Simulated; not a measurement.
# Mo, HSE06: a self-consistent calculation at fixed positions

Program: an electronic-structure code (development build), plane waves with its own PAW datasets. The cell matches entry 4001313 of the Crystallography Open Database, at 0.977 times its volume per atom.

## Input

Lengths are in Å, energies in eV and positions fractional. Keys for the starting density, mixing and convergence are left out.

```yaml
crystal:
  lattice:
    - [-1.56069039, 1.56069039, 1.56069039]
    - [1.56069039, -1.56069039, 1.56069039]
    - [1.56069039, 1.56069039, -1.56069039]
  atoms:
    - { symbol: Mo, position: [0.0, 0.0, 0.0], spin: 2.0 }
kpoints:
  mp_grid: { grid: [5, 5, 5], shift: [0, 0, 0] }
magnetization:
  spin_polarized: true
scf:
  occupations: { method: fermi_dirac }
hamiltonian:
  pseudopotentials: { kind: paw }
  xc: hse06
basis:
  ecutwfc: 420
```

## Result

The hybrid ran on the mesh above. Its free energy and density were then corrected to a 8×8×8 mesh, by adding the change that a PBE run showed between the two meshes.

- Free energy: -4957.9263 eV per cell, -4957.9263 eV per atom (its zero depends on the PAW datasets)
- Valence electrons: 14
- k-points at the start of the run: 10
- Spin: collinear
- Total spin moment of the cell: about 0.1 μB

Electrons near each atom are the smooth valence density's integral over a sphere (radii in Å: Mo 1.40). The spheres may overlap, only waves up to 11 Å⁻¹ are summed, and the values aren't ionic charges. The spin moments are the program's own, from other spheres that don't overlap.

| Atom | Electrons | Spin moment, μB |
|---|---|---|
| Mo 1 | 12.94 | 0.09 |

Long-wave Fourier components of the smooth valence density, as its integral over the cell times exp(-iG·r), in electrons:

| h k l | d, Å | Re | Im |
|---|---|---|---|
| 1 0 0 | 2.207 | 5.09 | 0.00 |
| 0 0 1 | 2.207 | 5.09 | 0.00 |
| 0 1 0 | 2.207 | 5.09 | 0.00 |
| 0 1 -1 | 2.207 | 5.09 | 0.00 |
| 1 0 -1 | 2.207 | 5.09 | 0.00 |
| 1 -1 0 | 2.207 | 5.09 | 0.00 |
| 1 1 -1 | 1.561 | 2.41 | 0.00 |
| 1 -1 1 | 1.561 | 2.41 | 0.00 |
| 1 -1 -1 | 1.561 | 2.41 | 0.00 |
| 0 1 -2 | 1.274 | 1.24 | 0.00 |
| 0 2 -1 | 1.274 | 1.24 | 0.00 |
| 1 0 1 | 1.274 | 1.24 | 0.00 |
| 1 1 0 | 1.274 | 1.24 | 0.00 |
| 2 0 -1 | 1.274 | 1.24 | 0.00 |

This state isn't known to be the ground state.
